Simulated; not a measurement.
# Cs2Au2Te2Pt, r2SCAN with spin-orbit coupling: a self-consistent calculation at fixed positions

Program: an electronic-structure code (development build), plane waves with its own PAW datasets. The cell is a crystal's, with a point defect. It was generated, and needn't be a real material.

## Input

Lengths are in Å, energies in eV and positions fractional. Keys for the starting density, mixing and convergence are left out.

```yaml
crystal:
  lattice:
    - [6.38966, -0.013046, 0.035558]
    - [-0.011189, 5.406571, -0.095749]
    - [0.04106, -0.128912, 7.362674]
  atoms:
    - { symbol: Cs, position: [0.255086, 0.499907, 0.705676] }
    - { symbol: Cs, position: [0.740329, 0.503149, 0.283484] }
    - { symbol: Au, position: [0.999726, 0.002861, 0.99504] }
    - { symbol: Au, position: [0.499296, 0.988838, 0.000667] }
    - { symbol: Te, position: [0.237221, 0.989661, 0.285156] }
    - { symbol: Te, position: [0.752354, 0.996615, 0.706292] }
    - { symbol: Pt, position: [0.456106, 0.041621, 0.556471] }
kpoints:
  mp_grid: { grid: [3, 4, 3], shift: [0.0, 0.5, 0.5] }
magnetization:
  noncollinear: true
  spin_orbit: true
scf:
  occupations: { method: fermi_dirac }
hamiltonian:
  pseudopotentials: { kind: paw_fr }
  xc: r2scan
basis:
  ecutwfc: 500
```

## Result

- Free energy: -64103.8006 eV per cell, -9157.6858 eV per atom (its zero depends on the PAW datasets)
- Energy extrapolated to zero smearing: -64103.7919 eV per cell
- Valence electrons: 106
- k-points at the start of the run: 18
- Spin: spinor wavefunctions, with every site's spin moment under 0.01 μB

Electrons near each atom are the smooth valence density's integral over a sphere (radii in Å: Cs 1.40, Au 1.40, Te 1.40, Pt 1.40). The spheres may overlap, only waves up to 11 Å⁻¹ are summed, and the values aren't ionic charges.

| Atom | Electrons |
|---|---|
| Cs 1 | 6.71 |
| Cs 2 | 6.68 |
| Au 3 | 17.81 |
| Au 4 | 17.82 |
| Te 5 | 14.28 |
| Te 6 | 14.50 |
| Pt 7 | 17.41 |

Long-wave Fourier components of the smooth valence density, as its integral over the cell times exp(-iG·r), in electrons:

| h k l | d, Å | Re | Im |
|---|---|---|---|
| 0 0 1 | 7.359 | 8.78 | 5.91 |
| 1 0 0 | 6.389 | -14.8 | -4.40 |
| 0 1 0 | 5.404 | 61.5 | -1.84 |
| 1 0 1 | 4.851 | 0.85 | -1.60 |
| 1 0 -1 | 4.798 | 25.5 | 8.41 |
| 0 1 -1 | 4.431 | 11.8 | -1.14 |
| 0 1 1 | 4.284 | 15.4 | 8.89 |
| 1 -1 0 | 4.134 | -10.6 | -5.75 |
| 1 1 0 | 4.118 | -11.7 | -1.37 |
| 0 0 2 | 3.679 | 10.2 | -9.25 |
| 1 -1 1 | 3.658 | -16.8 | 3.19 |
| 1 1 -1 | 3.624 | 40.2 | 3.62 |
| 1 1 1 | 3.564 | -16.9 | -7.46 |
| 1 -1 -1 | 3.553 | 35.9 | 9.57 |

This state isn't known to be the ground state.
